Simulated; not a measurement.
# PdFe, PBE: a self-consistent calculation at fixed positions

Program: an electronic-structure code (development build), plane waves with its own PAW datasets. The cell is a known structure type with other elements put in, then strained and with its atoms displaced. It was generated, and needn't be a real material.

## Input

Lengths are in Å, energies in eV and positions fractional. Keys for the starting density, mixing and convergence are left out.

```yaml
crystal:
  lattice:
    - [3.152898, 0.033657, 0.091108]
    - [0.033657, 3.033954, 0.014853]
    - [0.091108, 0.014853, 3.190429]
  atoms:
    - { symbol: Pd, position: [0.45985, 0.43864, 0.539482], spin: 1, spin_axis: [1.0, 0.0, 0.0] }
    - { symbol: Fe, position: [0.008376, 0.995888, 0.996729], spin: 4, spin_axis: [-0.5, 0.86602, 0.0] }
kpoints:
  mp_grid: { grid: [6, 6, 6], shift: [0.0, 0.0, 0.0] }
magnetization:
  noncollinear: true
  spin_orbit: false
scf:
  occupations: { method: fermi_dirac, width: 0.027 }
hamiltonian:
  pseudopotentials: { kind: paw }
  xc: pbe
basis:
  ecutwfc: 420
```

## Result

- Free energy: -11452.9898 eV per cell, -5726.4949 eV per atom (its zero depends on the PAW datasets)
- Energy extrapolated to zero smearing: -11452.9870 eV per cell
- Valence electrons: 34
- k-points at the start of the run: 112
- Spin: spinor wavefunctions
- Total spin moment of the cell: about (-1.8, 3.1, 0.0) μB

Electrons near each atom are the smooth valence density's integral over a sphere (radii in Å: Pd 1.40, Fe 1.40). The spheres may overlap, only waves up to 11 Å⁻¹ are summed, and the values aren't ionic charges. The spin moments are the program's own, under a smooth weight round each atom that overlaps its neighbours', so an atom can show some of a neighbour's spin and they needn't add up to the total.

| Atom | Electrons | Spin moment (x, y, z), μB |
|---|---|---|
| Pd 1 | 17.35 | -0.17, 0.30, 0.00 |
| Fe 2 | 15.37 | -1.50, 2.64, 0.00 |

Long-wave Fourier components of the smooth valence density, as the integral over the cell of the density times exp(-iG·r), in electrons:

| h k l | d, Å | Re | Im |
|---|---|---|---|
| 0 0 1 | 3.186 | -0.07 | 3.26 |
| 1 0 0 | 3.148 | -0.05 | -3.65 |
| 0 1 0 | 3.033 | 0.54 | -4.15 |
| 1 0 1 | 2.307 | 18.4 | -0.27 |
| 1 1 0 | 2.208 | 15.9 | 4.79 |
| 0 1 1 | 2.207 | 17.5 | 1.58 |
| 0 1 -1 | 2.188 | 15.8 | 5.00 |
| 1 0 -1 | 2.178 | 16.3 | 3.33 |
| 1 -1 0 | 2.162 | 17.1 | -1.80 |
| 1 1 1 | 1.856 | 1.75 | -2.53 |
| 1 -1 1 | 1.817 | 1.76 | 1.91 |
| 1 1 -1 | 1.777 | 3.61 | -5.04 |
| 1 -1 -1 | 1.762 | 1.42 | -1.42 |
| 0 0 2 | 1.593 | 10.7 | -2.05 |

This state isn't known to be the ground state.
